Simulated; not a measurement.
# In5YbRh, PBE: a self-consistent calculation at fixed positions

Program: an electronic-structure code (development build), plane waves with its own PAW datasets. The cell matches entry 1536989 of the Crystallography Open Database, at 1.010 times its volume per atom.

## Input

Lengths are in Å, energies in eV and positions fractional. Keys for the starting density, mixing and convergence are left out.

```yaml
crystal:
  lattice:
    - [4.609742, 0.0, 0.0]
    - [0.0, 4.609742, 0.0]
    - [0.0, 0.0, 7.465551]
  atoms:
    - { symbol: In, position: [0.5, 0.5, 0.0] }
    - { symbol: Yb, position: [0.0, 0.0, 0.0] }
    - { symbol: Rh, position: [0.0, 0.0, 0.5] }
    - { symbol: In, position: [0.5, 0.0, 0.30078] }
    - { symbol: In, position: [0.0, 0.5, 0.30078] }
    - { symbol: In, position: [0.5, 0.0, 0.69922] }
    - { symbol: In, position: [0.0, 0.5, 0.69922] }
kpoints:
  mp_grid: { grid: [4, 4, 3], shift: [0.0, 0.0, 0.5] }
magnetization:
  spin_polarized: false
scf:
  occupations: { method: fermi_dirac }
  lower_state_search: "off"
hamiltonian:
  pseudopotentials: { kind: paw }
  xc: pbe
basis:
  ecutwfc: 420
```

## Result

- Free energy: -48189.7365 eV per cell, -6884.2481 eV per atom (its zero depends on the PAW datasets)
- Energy extrapolated to zero smearing: -48189.6659 eV per cell
- Valence electrons: 106
- k-points at the start of the run: 12
- Spin: not polarised

Electrons near each atom are the smooth valence density's integral over a sphere (radii in Å: In 1.40, Yb 1.40, Rh 1.40). The spheres may overlap, only waves up to 11 Å⁻¹ are summed, and the values aren't ionic charges.

| Atom | Electrons |
|---|---|
| In 1 | 11.50 |
| Yb 2 | 22.09 |
| Rh 3 | 16.35 |
| In 4 | 11.53 |
| In 5 | 11.53 |
| In 6 | 11.53 |
| In 7 | 11.53 |

Long-wave Fourier components of the smooth valence density, as its integral over the cell times exp(-iG·r), in electrons:

| h k l | d, Å | Re | Im |
|---|---|---|---|
| 0 0 1 | 7.466 | 3.55 | 0.00 |
| 0 1 0 | 4.610 | 23.8 | 0.00 |
| 1 0 0 | 4.610 | 23.8 | 0.00 |
| 0 1 1 | 3.922 | -3.39 | 0.00 |
| 0 1 -1 | 3.922 | -3.39 | 0.00 |
| 1 0 1 | 3.922 | -3.39 | 0.00 |
| 1 0 -1 | 3.922 | -3.39 | 0.00 |
| 0 0 2 | 3.733 | 11.3 | 0.00 |
| 1 1 0 | 3.260 | 4.33 | 0.00 |
| 1 -1 0 | 3.260 | 4.33 | 0.00 |
| 1 1 1 | 2.987 | 22.6 | 0.00 |
| 1 1 -1 | 2.987 | 22.6 | 0.00 |
| 1 -1 1 | 2.987 | 22.6 | 0.00 |
| 1 -1 -1 | 2.987 | 22.6 | 0.00 |

This state isn't known to be the ground state.
